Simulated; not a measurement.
# LiZnP, PBE: a self-consistent calculation at fixed positions

Program: an electronic-structure code (development build), plane waves with its own PAW datasets. The cell is strained, with displaced atoms. It was generated, and needn't be a real material.

## Input

Lengths are in Å, energies in eV and positions fractional. Keys for the starting density, mixing and convergence are left out.

```yaml
crystal:
  lattice:
    - [0.001529, 2.9457, 2.980951]
    - [2.969328, 0.000525, 2.981954]
    - [2.951839, 2.929214, 0.018014]
  atoms:
    - { symbol: Li, position: [0.717393, 0.73541, 0.793665] }
    - { symbol: Zn, position: [0.224027, 0.250394, 0.301241] }
    - { symbol: P, position: [0.01306, 0.013798, 0.04018] }
kpoints:
  mp_grid: { grid: [5, 5, 5], shift: [0.0, 0.0, 0.5] }
magnetization:
  spin_polarized: false
scf:
  occupations: { method: fermi_dirac }
  lower_state_search: "off"
hamiltonian:
  pseudopotentials: { kind: paw }
  xc: pbe
basis:
  ecutwfc: 420
```

## Result

- Free energy: -4280.9712 eV per cell, -1426.9904 eV per atom (its zero depends on the PAW datasets)
- Energy extrapolated to zero smearing: -4280.9712 eV per cell
- Valence electrons: 20
- k-points at the start of the run: 63
- Spin: not polarised

Electrons near each atom are the smooth valence density's integral over a sphere (radii in Å: Li 1.40, Zn 1.40, P 1.39). The spheres may overlap, only waves up to 11 Å⁻¹ are summed, and the values aren't ionic charges.

| Atom | Electrons |
|---|---|
| Li 1 | 2.86 |
| Zn 2 | 11.23 |
| P 3 | 4.57 |

Long-wave Fourier components of the smooth valence density, as the integral over the cell of the density times exp(-iG·r), in electrons:

| h k l | d, Å | Re | Im |
|---|---|---|---|
| 1 1 1 | 3.421 | 3.65 | 5.91 |
| 0 1 0 | 3.421 | 2.13 | -7.23 |
| 1 0 0 | 3.419 | 3.37 | -7.13 |
| 0 0 1 | 3.394 | -0.06 | -7.17 |
| 1 1 0 | 2.972 | -8.26 | -2.21 |
| 0 1 1 | 2.960 | -8.05 | 2.40 |
| 1 0 1 | 2.937 | -8.40 | 0.86 |
| 1 2 1 | 2.104 | 8.45 | -1.09 |
| 2 1 1 | 2.095 | 8.47 | 0.19 |
| 1 0 -1 | 2.091 | 7.58 | 3.86 |
| 1 -1 0 | 2.091 | 8.41 | 1.27 |
| 0 1 -1 | 2.083 | 8.05 | 2.68 |
| 1 1 2 | 2.079 | 7.61 | -3.67 |
| 2 2 1 | 1.795 | -0.44 | -4.49 |

This state isn't known to be the ground state.
